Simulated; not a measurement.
# Ca4Au4Pb2, PBE: a self-consistent calculation at fixed positions

Program: an electronic-structure code (development build), plane waves with its own PAW datasets. The cell is strained, with displaced atoms. It was generated, and needn't be a real material.

## Input

Lengths are in Å, energies in eV and positions fractional. Keys for the starting density, mixing and convergence are left out.

```yaml
crystal:
  lattice:
    - [7.943726, 0.001441, 0.009535]
    - [0.001441, 8.02872, 0.003642]
    - [0.004538, 0.001733, 3.827681]
  atoms:
    - { symbol: Ca, position: [0.186032, 0.688914, 0.472389] }
    - { symbol: Ca, position: [0.298831, 0.190093, 0.552566] }
    - { symbol: Ca, position: [0.833643, 0.357623, 0.468619] }
    - { symbol: Ca, position: [0.667015, 0.81194, 0.484768] }
    - { symbol: Au, position: [0.604861, 0.138406, 0.998231] }
    - { symbol: Au, position: [0.887293, 0.642243, 0.01029] }
    - { symbol: Au, position: [0.419109, 0.884876, 0.048617] }
    - { symbol: Au, position: [0.123641, 0.386167, 0.97853] }
    - { symbol: Pb, position: [0.024851, 0.998391, 0.916549] }
    - { symbol: Pb, position: [0.509361, 0.493591, 0.027351] }
kpoints:
  mp_grid: { grid: [3, 3, 5], shift: [0.0, 0.5, 0.0] }
magnetization:
  spin_polarized: false
scf:
  occupations: { method: fermi_dirac }
  lower_state_search: "off"
hamiltonian:
  pseudopotentials: { kind: paw }
  xc: pbe
basis:
  ecutwfc: 420
```

## Result

- Free energy: -83683.2106 eV per cell, -8368.3211 eV per atom (its zero depends on the PAW datasets)
- Energy extrapolated to zero smearing: -83683.1091 eV per cell
- Valence electrons: 144
- k-points at the start of the run: 23
- Spin: not polarised

Electrons near each atom are the smooth valence density's integral over a sphere (radii in Å: Ca 1.40, Au 1.40, Pb 1.40). The spheres may overlap, only waves up to 11 Å⁻¹ are summed, and the values aren't ionic charges.

| Atom | Electrons |
|---|---|
| Ca 1 | 8.48 |
| Ca 2 | 8.57 |
| Ca 3 | 8.49 |
| Ca 4 | 8.58 |
| Au 5 | 17.92 |
| Au 6 | 17.92 |
| Au 7 | 17.99 |
| Au 8 | 17.93 |
| Pb 9 | 12.04 |
| Pb 10 | 12.06 |

Long-wave Fourier components of the smooth valence density, as its integral over the cell times exp(-iG·r), in electrons:

| h k l | d, Å | Re | Im |
|---|---|---|---|
| 0 1 0 | 8.029 | -2.02 | 1.28 |
| 1 0 0 | 7.944 | -2.69 | -1.16 |
| 1 1 0 | 5.648 | -23.5 | -0.39 |
| 1 -1 0 | 5.646 | -15.1 | -3.07 |
| 0 2 0 | 4.014 | 1.05 | 3.32 |
| 2 0 0 | 3.972 | 14.9 | -6.89 |
| 0 0 1 | 3.828 | 46.3 | -0.97 |
| 1 2 0 | 3.583 | 15.5 | -4.39 |
| 1 -2 0 | 3.582 | -14.2 | -0.96 |
| 2 1 0 | 3.561 | -13.4 | 1.36 |
| 2 -1 0 | 3.559 | 25.6 | -5.74 |
| 0 1 1 | 3.456 | 7.40 | 2.26 |
| 0 1 -1 | 3.454 | -6.58 | -5.31 |
| 1 0 1 | 3.451 | -0.71 | 9.64 |

This state isn't known to be the ground state.
